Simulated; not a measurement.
# Ca3Al7Sm2, r2SCAN: a self-consistent calculation at fixed positions

Program: an electronic-structure code (development build), plane waves with its own PAW datasets. The cell is a known structure type with other elements put in, at an estimated volume. It was generated, and needn't be a real material.

## Input

Lengths are in Å, energies in eV and positions fractional. Keys for the starting density, mixing and convergence are left out.

```yaml
crystal:
  lattice:
    - [2.918296, 5.054631, 0.0]
    - [-2.918296, 5.054631, 0.0]
    - [0.0, -3.369754, 9.283374]
  atoms:
    - { symbol: Ca, position: [0.1429, 0.1429, 0.4287] }
    - { symbol: Ca, position: [0.8571, 0.8571, 0.5713] }
    - { symbol: Al, position: [0.581, 0.581, 0.254] }
    - { symbol: Al, position: [0.092, 0.581, 0.254] }
    - { symbol: Al, position: [0.581, 0.092, 0.254] }
    - { symbol: Al, position: [0.908, 0.419, 0.746] }
    - { symbol: Al, position: [0.419, 0.419, 0.746] }
    - { symbol: Al, position: [0.419, 0.908, 0.746] }
    - { symbol: Al, position: [0.5, 0.5, 0.5] }
    - { symbol: Ca, position: [0.0, 0.0, 0.0] }
    - { symbol: Sm, position: [0.3356, 0.3356, 0.0068] }
    - { symbol: Sm, position: [0.6644, 0.6644, 0.9932] }
kpoints:
  mp_grid: { grid: [4, 4, 2], shift: [0.5, 0.5, 0.5] }
magnetization:
  spin_polarized: false
scf:
  occupations: { method: fermi_dirac, width: 0.0327 }
  lower_state_search: standard
hamiltonian:
  pseudopotentials: { kind: paw }
  xc: r2scan
basis:
  ecutwfc: 500
```

## Result

- Free energy: -25755.2300 eV per cell, -2146.2692 eV per atom (its zero depends on the PAW datasets)
- Energy extrapolated to zero smearing: -25755.2075 eV per cell
- Valence electrons: 83
- k-points at the start of the run: 16 (the crystal's symmetry wasn't imposed)
- Spin: not polarised

Electrons near each atom are the smooth valence density's integral over a sphere (radii in Å: Ca 1.40, Al 1.40, Sm 1.40). The spheres may overlap, only waves up to 11 Å⁻¹ are summed, and the values aren't ionic charges.

| Atom | Electrons |
|---|---|
| Ca 1 | 8.41 |
| Ca 2 | 8.41 |
| Al 3 | 2.07 |
| Al 4 | 2.07 |
| Al 5 | 2.07 |
| Al 6 | 2.07 |
| Al 7 | 2.07 |
| Al 8 | 2.07 |
| Al 9 | 2.01 |
| Ca 10 | 8.44 |
| Sm 11 | 14.00 |
| Sm 12 | 14.00 |

Long-wave Fourier components of the smooth valence density, as its integral over the cell times exp(-iG·r), in electrons:

| h k l | d, Å | Re | Im |
|---|---|---|---|
| 0 0 1 | 9.283 | 19.3 | 0.00 |
| 0 1 0 | 4.973 | -0.34 | 0.00 |
| 1 0 0 | 4.973 | -0.33 | 0.00 |
| 1 1 -1 | 4.973 | -0.34 | 0.00 |
| 0 1 -1 | 4.751 | -7.09 | 0.00 |
| 1 0 -1 | 4.751 | -7.08 | 0.00 |
| 1 1 0 | 4.751 | -7.10 | 0.00 |
| 0 0 2 | 4.642 | 32.9 | 0.00 |
| 0 1 1 | 4.090 | -15.4 | 0.00 |
| 1 0 1 | 4.090 | -15.4 | 0.00 |
| 1 1 -2 | 4.090 | -15.4 | 0.00 |
| 0 1 -2 | 3.743 | -4.50 | 0.00 |
| 1 0 -2 | 3.743 | -4.51 | 0.00 |
| 1 1 1 | 3.743 | -4.49 | 0.00 |

This state isn't known to be the ground state.
